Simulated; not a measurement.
# GdPd3B, r2SCAN0: a self-consistent calculation at fixed positions

Program: an electronic-structure code (development build), plane waves with its own PAW datasets. The cell is strained, with displaced atoms. It was generated, and needn't be a real material.

## Input

Lengths are in Å, energies in eV and positions fractional. Keys for the starting density, mixing and convergence are left out.

```yaml
crystal:
  lattice:
    - [4.242581, 0.012506, 0.005692]
    - [0.012506, 4.141048, -0.029254]
    - [0.005692, -0.029254, 4.293359]
  atoms:
    - { symbol: Gd, position: [0.006131, 0.045971, 0.014291], spin: 7.0 }
    - { symbol: Pd, position: [0.999514, 0.521146, 0.548182], spin: 1.0 }
    - { symbol: Pd, position: [0.532991, 0.943119, 0.535561], spin: 1.0 }
    - { symbol: Pd, position: [0.486187, 0.530004, 0.997671], spin: 1.0 }
    - { symbol: B, position: [0.475621, 0.444456, 0.517741] }
kpoints:
  mp_grid: { grid: [3, 3, 3], shift: [0, 0, 0] }
magnetization:
  spin_polarized: true
scf:
  occupations: { method: fermi_dirac, width: 0.1456 }
hamiltonian:
  pseudopotentials: { kind: paw }
  xc: r2scan0
basis:
  ecutwfc: 500
```

## Result

The hybrid ran on the mesh above. Its free energy and density were then corrected to a 4×4×4 mesh, by adding the change that an r2SCAN run showed between the two meshes.

- Free energy: -30457.4091 eV per cell, -6091.4818 eV per atom (its zero depends on the PAW datasets)
- Valence electrons: 75
- k-points at the start of the run: 14
- Spin: collinear
- Total spin moment of the cell: about 7.3 μB

Electrons near each atom are the smooth valence density's integral over a sphere (radii in Å: Gd 1.40, Pd 1.40, B 1.15). The spheres may overlap, only waves up to 11 Å⁻¹ are summed, and the values aren't ionic charges. The spin moments are the program's own, from other spheres that don't overlap.

| Atom | Electrons | Spin moment, μB |
|---|---|---|
| Gd 1 | 15.66 | 7.06 |
| Pd 2 | 17.70 | 0.04 |
| Pd 3 | 17.76 | 0.01 |
| Pd 4 | 17.68 | 0.01 |
| B 5 | 3.17 | 0.02 |

Long-wave Fourier components of the smooth valence density, as its integral over the cell times exp(-iG·r), in electrons:

| h k l | d, Å | Re | Im |
|---|---|---|---|
| 0 0 1 | 4.293 | -2.27 | 6.78 |
| 1 0 0 | 4.242 | -2.87 | 0.93 |
| 0 1 0 | 4.141 | -4.16 | 5.15 |
| 1 0 1 | 3.022 | -0.63 | -3.87 |
| 1 0 -1 | 3.014 | 0.45 | -3.33 |
| 0 1 -1 | 3.001 | 1.58 | -3.50 |
| 1 1 0 | 2.972 | -0.62 | -4.02 |
| 0 1 1 | 2.960 | -1.66 | -7.86 |
| 1 -1 0 | 2.954 | 1.03 | 10.0 |
| 1 1 -1 | 2.453 | 35.6 | 1.54 |
| 1 -1 1 | 2.447 | 33.0 | -4.06 |
| 1 1 1 | 2.434 | 34.7 | -9.28 |
| 1 -1 -1 | 2.421 | 33.8 | 6.15 |
| 0 0 2 | 2.147 | 29.9 | -9.35 |

This state isn't known to be the ground state.
